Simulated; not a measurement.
# SnB2O6MgCo, a composed functional: a self-consistent calculation at fixed positions

Program: an electronic-structure code (development build), plane waves with its own PAW datasets. The cell is a crystal's, with a point defect. It was generated, and needn't be a real material.

## Input

Lengths are in Å, energies in eV and positions fractional. Keys for the starting density, mixing and convergence are left out.

```yaml
crystal:
  lattice:
    - [2.448809, 4.371081, -0.008875]
    - [-2.522991, 4.413909, -0.006555]
    - [-2.500717, 1.476157, 5.283032]
  atoms:
    - { symbol: Sn, position: [0.514511, 0.000859, 0.49578] }
    - { symbol: B, position: [0.275842, 0.45595, 0.814943] }
    - { symbol: B, position: [0.731261, 0.547982, 0.185455] }
    - { symbol: O, position: [0.522694, 0.243628, 0.735353] }
    - { symbol: O, position: [0.236728, 0.788322, 0.734167] }
    - { symbol: O, position: [0.984509, 0.488455, 0.740775] }
    - { symbol: O, position: [0.479913, 0.747648, 0.2678] }
    - { symbol: O, position: [0.779899, 0.219775, 0.259574] }
    - { symbol: O, position: [0.020678, 0.501697, 0.268111] }
    - { symbol: Mg, position: [0.005621, 0.998716, 0.001955] }
    - { symbol: Co, position: [0.096106, 0.791513, 0.461612] }
kpoints:
  mp_grid: { grid: [4, 5, 4], shift: [0.0, 0.0, 0.0] }
magnetization:
  spin_polarized: false
scf:
  occupations: { method: fermi_dirac }
  lower_state_search: "off"
hamiltonian:
  pseudopotentials: { kind: paw }
  xc: { exchange: r2scan, correlation: pbe }
total_charge: -2
basis:
  ecutwfc: 500
```

## Result

- Free energy: -16799.2616 eV per cell, -1527.2056 eV per atom (its zero depends on the PAW datasets)
- Energy extrapolated to zero smearing: -16799.1914 eV per cell
- Valence electrons: 85
- k-points at the start of the run: 42
- Spin: not polarised

Electrons near each atom are the smooth valence density's integral over a sphere (radii in Å: Sn 1.40, B 1.15, O 0.95, Mg 1.40, Co 1.39). The spheres may overlap, only waves up to 11 Å⁻¹ are summed, and the values aren't ionic charges.

| Atom | Electrons |
|---|---|
| Sn 1 | 12.47 |
| B 2 | 5.06 |
| B 3 | 5.12 |
| O 4 | 5.94 |
| O 5 | 5.98 |
| O 6 | 5.94 |
| O 7 | 5.95 |
| O 8 | 6.06 |
| O 9 | 5.93 |
| Mg 10 | 9.13 |
| Co 11 | 18.38 |

Long-wave Fourier components of the smooth valence density, as its integral over the cell times exp(-iG·r), in electrons:

| h k l | d, Å | Re | Im |
|---|---|---|---|
| 0 0 1 | 5.284 | -18.9 | -4.07 |
| 1 1 0 | 4.236 | 9.54 | 9.23 |
| 0 1 1 | 4.202 | -1.59 | -14.5 |
| 1 0 0 | 4.143 | 10.6 | -7.66 |
| 1 1 1 | 3.836 | -1.80 | -12.5 |
| 0 1 0 | 3.821 | 9.99 | 13.3 |
| 1 0 -1 | 3.780 | -2.61 | 9.94 |
| 1 1 -1 | 2.948 | 12.4 | -6.47 |
| 0 1 2 | 2.931 | 20.4 | 12.3 |
| 1 0 1 | 2.909 | 11.6 | 3.33 |
| 0 0 2 | 2.642 | -1.32 | 6.06 |
| 1 1 2 | 2.566 | 3.02 | 10.8 |
| 0 1 -1 | 2.565 | -7.41 | -10.5 |
| 1 0 -2 | 2.554 | 3.65 | -9.47 |

This state isn't known to be the ground state.
